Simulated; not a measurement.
# Ga4Ni2Y2, r2SCAN: a self-consistent calculation at fixed positions

Program: an electronic-structure code (development build), plane waves with its own PAW datasets. The cell is strained, with displaced atoms. It was generated, and needn't be a real material.

## Input

Lengths are in Å, energies in eV and positions fractional. Keys for the starting density, mixing and convergence are left out.

```yaml
crystal:
  lattice:
    - [4.182729, -0.144269, -0.036739]
    - [2.266855, -5.073707, 0.058205]
    - [0.058876, 0.10088, -6.808476]
  atoms:
    - { symbol: Ga, position: [0.388732, 0.254104, 0.969314] }
    - { symbol: Ga, position: [0.634578, 0.750082, 0.449509] }
    - { symbol: Ga, position: [0.663538, 0.713955, 0.046606] }
    - { symbol: Ga, position: [0.3552, 0.327276, 0.539808] }
    - { symbol: Ni, position: [0.708455, 0.452435, 0.741816] }
    - { symbol: Ni, position: [0.210269, 0.571795, 0.212295] }
    - { symbol: "Y", position: [0.085879, 0.864517, 0.737717] }
    - { symbol: "Y", position: [0.877885, 0.167331, 0.219314] }
kpoints:
  mp_grid: { grid: [5, 4, 3], shift: [0.5, 0.5, 0.0] }
magnetization:
  spin_polarized: false
scf:
  occupations: { method: fermi_dirac }
  lower_state_search: "off"
hamiltonian:
  pseudopotentials: { kind: paw }
  xc: r2scan
basis:
  ecutwfc: 500
```

## Result

- Free energy: -34575.1124 eV per cell, -4321.8890 eV per atom (its zero depends on the PAW datasets)
- Energy extrapolated to zero smearing: -34575.0595 eV per cell
- Valence electrons: 110
- k-points at the start of the run: 30
- Spin: not polarised

Electrons near each atom are the smooth valence density's integral over a sphere (radii in Å: Ga 1.40, Ni 1.38, Y 1.40). The spheres may overlap, only waves up to 11 Å⁻¹ are summed, and the values aren't ionic charges.

| Atom | Electrons |
|---|---|
| Ga 1 | 12.31 |
| Ga 2 | 12.08 |
| Ga 3 | 12.23 |
| Ga 4 | 12.09 |
| Ni 5 | 17.75 |
| Ni 6 | 17.87 |
| Y 7 | 8.91 |
| Y 8 | 8.97 |

Long-wave Fourier components of the smooth valence density, as its integral over the cell times exp(-iG·r), in electrons:

| h k l | d, Å | Re | Im |
|---|---|---|---|
| 0 0 1 | 6.805 | 4.43 | -1.35 |
| 0 1 0 | 4.991 | -28.8 | 2.36 |
| 0 1 -1 | 4.085 | -10.2 | -0.66 |
| 0 1 1 | 3.966 | 10.3 | -1.87 |
| 1 1 0 | 3.951 | -1.68 | 5.70 |
| 1 0 0 | 3.759 | -15.9 | 2.89 |
| 1 1 1 | 3.425 | 14.1 | 9.11 |
| 1 1 -1 | 3.408 | -15.9 | -5.02 |
| 0 0 2 | 3.403 | -5.24 | -11.9 |
| 1 0 1 | 3.331 | -11.4 | -6.36 |
| 1 0 -1 | 3.251 | 13.9 | 5.08 |
| 0 1 -2 | 2.853 | 12.1 | -10.1 |
| 0 1 2 | 2.772 | 12.7 | 6.64 |
| 1 2 0 | 2.695 | 13.5 | -8.53 |

This state isn't known to be the ground state.
